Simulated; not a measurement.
# S8Tl4In4, PBE: a self-consistent calculation at fixed positions

Program: an electronic-structure code (development build), plane waves with its own PAW datasets. The cell is a slab in vacuum. It was generated, and needn't be a real material.

## Input

Lengths are in Å, energies in eV and positions fractional. Keys for the starting density, mixing and convergence are left out.

```yaml
crystal:
  lattice:
    - [3.842528, 0.0, 0.0]
    - [-1.792782, 3.498359, 0.0]
    - [0.0, 0.0, 42.020561]
  atoms:
    - { symbol: S, position: [0.959721, 0.743909, 0.319736] }
    - { symbol: S, position: [0.574532, 0.846679, 0.664856] }
    - { symbol: S, position: [0.487586, 0.338674, 0.146279] }
    - { symbol: S, position: [0.118299, 0.482773, 0.492756] }
    - { symbol: S, position: [0.243107, 0.685759, 0.078318] }
    - { symbol: S, position: [0.88413, 0.817643, 0.424206] }
    - { symbol: S, position: [0.401046, 0.424046, 0.252485] }
    - { symbol: S, position: [0.005222, 0.483935, 0.60069] }
    - { symbol: Tl, position: [0.112912, 0.713199, 0.198442] }
    - { symbol: Tl, position: [0.743698, 0.834604, 0.546685] }
    - { symbol: Tl, position: [0.643419, 0.346059, 0.027669] }
    - { symbol: Tl, position: [0.234112, 0.44006, 0.372284] }
    - { symbol: In, position: [0.862463, 0.043458, 0.112752] }
    - { symbol: In, position: [0.516313, 0.141566, 0.45763] }
    - { symbol: In, position: [0.655611, 0.080736, 0.284795] }
    - { symbol: In, position: [0.296351, 0.185923, 0.630161] }
kpoints:
  mp_grid: { grid: [5, 5, 1], shift: [0.0, 0.5, 0.0] }
magnetization:
  spin_polarized: false
scf:
  occupations: { method: fermi_dirac }
  lower_state_search: "off"
hamiltonian:
  pseudopotentials: { kind: paw }
  xc: pbe
basis:
  ecutwfc: 420
```

## Result

- Free energy: -75390.7587 eV per cell, -4711.9224 eV per atom (its zero depends on the PAW datasets)
- Energy extrapolated to zero smearing: -75390.6821 eV per cell
- Valence electrons: 152
- k-points at the start of the run: 13
- Spin: not polarised

Electrons near each atom are the smooth valence density's integral over a sphere (radii in Å: S 1.32, Tl 1.40, In 1.40). The spheres may overlap, only waves up to 11 Å⁻¹ are summed, and the values aren't ionic charges.

| Atom | Electrons |
|---|---|
| S 1 | 5.27 |
| S 2 | 5.15 |
| S 3 | 5.29 |
| S 4 | 5.25 |
| S 5 | 5.27 |
| S 6 | 5.28 |
| S 7 | 5.33 |
| S 8 | 5.38 |
| Tl 9 | 11.17 |
| Tl 10 | 11.15 |
| Tl 11 | 11.15 |
| Tl 12 | 11.17 |
| In 13 | 11.37 |
| In 14 | 11.34 |
| In 15 | 11.40 |
| In 16 | 11.49 |

Long-wave Fourier components of the smooth valence density, as the integral over the cell of the density times exp(-iG·r), in electrons:

| h k l | d, Å | Re | Im |
|---|---|---|---|
| 0 0 1 | 42.021 | -31.8 | -48.4 |
| 0 0 2 | 21.010 | 12.8 | -31.2 |
| 0 0 3 | 14.007 | 5.96 | -1.27 |
| 0 0 4 | 10.505 | -11.2 | -9.31 |
| 0 0 5 | 8.404 | 0.16 | -20.0 |
| 0 0 6 | 7.003 | 1.78 | 13.4 |
| 0 0 7 | 6.003 | -0.64 | -6.69 |
| 0 0 8 | 5.253 | 6.95 | -9.44 |
| 0 0 9 | 4.669 | 6.33 | 0.65 |
| 0 0 10 | 4.202 | -2.52 | -4.18 |
| 0 0 11 | 3.820 | 26.9 | -25.7 |
| 0 0 12 | 3.502 | -35.8 | -15.2 |
| 0 1 0 | 3.498 | 4.85 | -8.48 |
| 0 1 1 | 3.486 | -4.32 | 0.23 |

This state isn't known to be the ground state.
